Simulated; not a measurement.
# Mg2Ge2, PBE0: a self-consistent calculation at fixed positions

Program: an electronic-structure code (development build), plane waves with its own PAW datasets. The cell is a known structure type with other elements put in, at an estimated volume. It was generated, and needn't be a real material.

## Input

Lengths are in Å, energies in eV and positions fractional. Keys for the starting density, mixing and convergence are left out.

```yaml
crystal:
  lattice:
    - [4.335933, 0.0, 0.0]
    - [0.0, 4.335933, 0.0]
    - [0.0, 0.0, 4.157951]
  atoms:
    - { symbol: Mg, position: [0.0, 0.5, 0.5] }
    - { symbol: Mg, position: [0.5, 0.0, 0.5] }
    - { symbol: Ge, position: [0.0, 0.0, 0.0] }
    - { symbol: Ge, position: [0.5, 0.5, 0.0] }
kpoints:
  mp_grid: { grid: [3, 3, 3], shift: [0, 0, 0] }
magnetization:
  spin_polarized: false
scf:
  occupations: { method: fermi_dirac }
hamiltonian:
  pseudopotentials: { kind: paw }
  xc: pbe0
basis:
  ecutwfc: 420
```

## Result

The hybrid ran on the mesh above. Its free energy and density were then corrected to a 4×4×4 mesh, by adding the change that a PBE run showed between the two meshes.

- Free energy: -12440.1851 eV per cell, -3110.0463 eV per atom (its zero depends on the PAW datasets)
- Valence electrons: 48
- k-points at the start of the run: 6
- Spin: not polarised

Electrons near each atom are the smooth valence density's integral over a sphere (radii in Å: Mg 1.40, Ge 1.40). The spheres may overlap, only waves up to 11 Å⁻¹ are summed, and the values aren't ionic charges.

| Atom | Electrons |
|---|---|
| Mg 1 | 8.89 |
| Mg 2 | 8.89 |
| Ge 3 | 12.77 |
| Ge 4 | 12.77 |

Long-wave Fourier components of the smooth valence density, as its integral over the cell times exp(-iG·r), in electrons:

| h k l | d, Å | Re | Im |
|---|---|---|---|
| 0 0 1 | 4.158 | 6.51 | 0.00 |
| 1 1 0 | 3.066 | 5.33 | 0.00 |
| 1 -1 0 | 3.066 | 5.33 | 0.00 |
| 1 1 1 | 2.468 | 29.8 | 0.00 |
| 1 1 -1 | 2.468 | 29.8 | 0.00 |
| 1 -1 1 | 2.468 | 29.8 | 0.00 |
| 1 -1 -1 | 2.468 | 29.8 | 0.00 |
| 0 2 0 | 2.168 | 27.6 | 0.00 |
| 2 0 0 | 2.168 | 27.6 | 0.00 |
| 0 0 2 | 2.079 | 26.5 | 0.00 |
| 0 2 1 | 1.922 | 2.81 | 0.00 |
| 0 2 -1 | 1.922 | 2.81 | 0.00 |
| 2 0 1 | 1.922 | 2.81 | 0.00 |
| 2 0 -1 | 1.922 | 2.81 | 0.00 |

This state isn't known to be the ground state.
